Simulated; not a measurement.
# S4MgP, r2SCAN: a self-consistent calculation at fixed positions

Program: an electronic-structure code (development build), plane waves with its own PAW datasets. The cell is a crystal's, with a point defect. It was generated, and needn't be a real material.

## Input

Lengths are in Å, energies in eV and positions fractional. Keys for the starting density, mixing and convergence are left out.

```yaml
crystal:
  lattice:
    - [0.144438, 5.635871, -0.207968]
    - [5.035633, 0.144438, -0.014713]
    - [2.601886, 3.057661, -4.410489]
  atoms:
    - { symbol: S, position: [0.382103, 0.444035, 0.710882] }
    - { symbol: S, position: [0.562314, 0.107345, 0.238895] }
    - { symbol: S, position: [0.887593, 0.81563, 0.755922] }
    - { symbol: S, position: [0.180027, 0.642136, 0.233968] }
    - { symbol: Mg, position: [0.027551, 0.003838, 0.964899] }
    - { symbol: P, position: [0.235878, 0.726434, 0.497584] }
kpoints:
  mp_grid: { grid: [4, 4, 4], shift: [0.5, 0.0, 0.0] }
magnetization:
  spin_polarized: false
scf:
  occupations: { method: fermi_dirac }
  lower_state_search: "off"
hamiltonian:
  pseudopotentials: { kind: paw }
  xc: r2scan
total_charge: -1
basis:
  ecutwfc: 500
```

## Result

- Free energy: -6305.9979 eV per cell, -1050.9996 eV per atom (its zero depends on the PAW datasets)
- Energy extrapolated to zero smearing: -6305.9979 eV per cell
- Valence electrons: 40
- k-points at the start of the run: 32
- Spin: not polarised

Electrons near each atom are the smooth valence density's integral over a sphere (radii in Å: S 1.32, Mg 1.40, P 1.39). The spheres may overlap, only waves up to 11 Å⁻¹ are summed, and the values aren't ionic charges.

| Atom | Electrons |
|---|---|
| S 1 | 5.74 |
| S 2 | 5.67 |
| S 3 | 5.78 |
| S 4 | 5.69 |
| Mg 5 | 9.49 |
| P 6 | 6.34 |

Long-wave Fourier components of the smooth valence density, as its integral over the cell times exp(-iG·r), in electrons:

| h k l | d, Å | Re | Im |
|---|---|---|---|
| 1 0 1 | 4.871 | 6.58 | 6.59 |
| 1 0 0 | 4.545 | 6.32 | -6.75 |
| 0 1 1 | 4.345 | 7.59 | -3.40 |
| 0 1 0 | 4.334 | 6.15 | 5.62 |
| 0 0 1 | 4.290 | 4.82 | 1.57 |
| 1 1 1 | 3.852 | 4.80 | 0.21 |
| 1 -1 0 | 3.651 | 4.88 | -1.37 |
| 1 1 2 | 2.946 | 9.93 | -7.71 |
| 1 -1 1 | 2.847 | 7.60 | 9.27 |
| 2 0 1 | 2.809 | 0.04 | -1.00 |
| 1 1 0 | 2.792 | 8.38 | 7.56 |
| 1 -1 -1 | 2.718 | 6.84 | -11.1 |
| 1 0 2 | 2.630 | 6.29 | 2.62 |
| 0 2 1 | 2.515 | 1.03 | 0.94 |

This state isn't known to be the ground state.
